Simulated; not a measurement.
# BeTe, PBE with spin-orbit coupling: a self-consistent calculation at fixed positions

Program: an electronic-structure code (development build), plane waves with its own PAW datasets. The cell is a known structure type with other elements put in, at an estimated volume. It was generated, and needn't be a real material.

## Input

Lengths are in Å, energies in eV and positions fractional. Keys for the starting density, mixing and convergence are left out.

```yaml
crystal:
  lattice:
    - [0.0, 2.734197, 2.734197]
    - [2.734197, 0.0, 2.734197]
    - [2.734197, 2.734197, 0.0]
  atoms:
    - { symbol: Be, position: [0.0, 0.0, 0.0] }
    - { symbol: Te, position: [0.25, 0.25, 0.25] }
kpoints:
  mp_grid: { grid: [6, 6, 6], shift: [0.0, 0.0, 0.0] }
magnetization:
  noncollinear: true
  spin_orbit: true
scf:
  occupations: { method: fermi_dirac }
hamiltonian:
  pseudopotentials: { kind: paw_fr }
  xc: pbe
basis:
  ecutwfc: 420
```

## Result

- Free energy: -7076.0426 eV per cell, -3538.0213 eV per atom (its zero depends on the PAW datasets)
- Energy extrapolated to zero smearing: -7076.0426 eV per cell
- Valence electrons: 18
- k-points at the start of the run: 16
- Spin: spinor wavefunctions, with every site's spin moment under 0.01 μB

Electrons near each atom are the smooth valence density's integral over a sphere (radii in Å: Be 1.31, Te 1.40). The spheres may overlap, only waves up to 11 Å⁻¹ are summed, and the values aren't ionic charges.

| Atom | Electrons |
|---|---|
| Be 1 | 2.15 |
| Te 2 | 14.37 |

Long-wave Fourier components of the smooth valence density, as its integral over the cell times exp(-iG·r), in electrons:

| h k l | d, Å | Re | Im |
|---|---|---|---|
| 0 0 1 | 3.157 | 0.68 | -9.84 |
| 0 1 0 | 3.157 | 0.68 | -9.84 |
| 1 0 0 | 3.157 | 0.68 | -9.84 |
| 1 1 1 | 3.157 | 0.68 | 9.84 |
| 0 1 1 | 2.734 | -8.21 | 0.00 |
| 1 0 1 | 2.734 | -8.21 | 0.00 |
| 1 1 0 | 2.734 | -8.21 | 0.00 |
| 0 1 -1 | 1.933 | 5.72 | 0.00 |
| 1 0 -1 | 1.933 | 5.72 | 0.00 |
| 1 1 2 | 1.933 | 5.72 | 0.00 |
| 1 2 1 | 1.933 | 5.72 | 0.00 |
| 1 -1 0 | 1.933 | 5.72 | 0.00 |
| 2 1 1 | 1.933 | 5.72 | 0.00 |
| 1 1 -1 | 1.649 | -0.10 | -4.43 |

This state isn't known to be the ground state.
